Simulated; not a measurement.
# N2Sb2Y6, r2SCAN: a self-consistent calculation at fixed positions

Program: an electronic-structure code (development build), plane waves with its own PAW datasets. The cell is a known structure type with other elements put in, at an estimated volume. It was generated, and needn't be a real material.

## Input

Lengths are in Å, energies in eV and positions fractional. Keys for the starting density, mixing and convergence are left out.

```yaml
crystal:
  lattice:
    - [0.0, 6.599152, 0.0]
    - [6.599152, 0.0, 0.0]
    - [3.299576, 3.299576, -4.96537]
  atoms:
    - { symbol: "N", position: [0.0, 0.0, 0.0] }
    - { symbol: "N", position: [0.5, 0.5, 0.0] }
    - { symbol: Sb, position: [0.75, 0.25, 0.5] }
    - { symbol: Sb, position: [0.25, 0.75, 0.5] }
    - { symbol: "Y", position: [0.685, 0.185, 0.0] }
    - { symbol: "Y", position: [0.185, 0.315, 0.0] }
    - { symbol: "Y", position: [0.315, 0.815, 0.0] }
    - { symbol: "Y", position: [0.815, 0.685, 0.0] }
    - { symbol: "Y", position: [0.25, 0.25, 0.5] }
    - { symbol: "Y", position: [0.75, 0.75, 0.5] }
kpoints:
  mp_grid: { grid: [4, 4, 4], shift: [0.0, 0.0, 0.5] }
magnetization:
  spin_polarized: false
scf:
  occupations: { method: fermi_dirac }
  lower_state_search: "off"
hamiltonian:
  pseudopotentials: { kind: paw }
  xc: r2scan
basis:
  ecutwfc: 500
```

## Result

- Free energy: -36937.5763 eV per cell, -3693.7576 eV per atom (its zero depends on the PAW datasets)
- Energy extrapolated to zero smearing: -36937.4163 eV per cell
- Valence electrons: 106
- k-points at the start of the run: 11
- Spin: not polarised

Electrons near each atom are the smooth valence density's integral over a sphere (radii in Å: N 1.02, Sb 1.40, Y 1.40). The spheres may overlap, only waves up to 11 Å⁻¹ are summed, and the values aren't ionic charges.

| Atom | Electrons |
|---|---|
| N 1 | 4.87 |
| N 2 | 4.87 |
| Sb 3 | 13.32 |
| Sb 4 | 13.32 |
| Y 5 | 9.07 |
| Y 6 | 9.07 |
| Y 7 | 9.07 |
| Y 8 | 9.07 |
| Y 9 | 8.93 |
| Y 10 | 8.93 |

Long-wave Fourier components of the smooth valence density, as its integral over the cell times exp(-iG·r), in electrons:

| h k l | d, Å | Re | Im |
|---|---|---|---|
| 0 0 1 | 4.965 | 1.01 | 0.00 |
| 1 1 1 | 4.666 | -4.40 | 0.00 |
| 1 -1 0 | 4.666 | -4.40 | 0.00 |
| 1 1 0 | 3.400 | 11.6 | 0.00 |
| 1 1 2 | 3.400 | 11.6 | 0.00 |
| 1 -1 1 | 3.400 | 11.6 | 0.00 |
| 1 -1 -1 | 3.400 | 11.6 | 0.00 |
| 0 2 1 | 3.300 | 22.6 | 0.00 |
| 2 0 1 | 3.300 | 22.6 | 0.00 |
| 1 2 1 | 2.829 | 13.2 | 0.00 |
| 1 2 2 | 2.829 | 13.2 | 0.00 |
| 1 -2 0 | 2.829 | -13.2 | 0.00 |
| 1 -2 -1 | 2.829 | -13.2 | 0.00 |
| 2 1 1 | 2.829 | -13.2 | 0.00 |

This state isn't known to be the ground state.
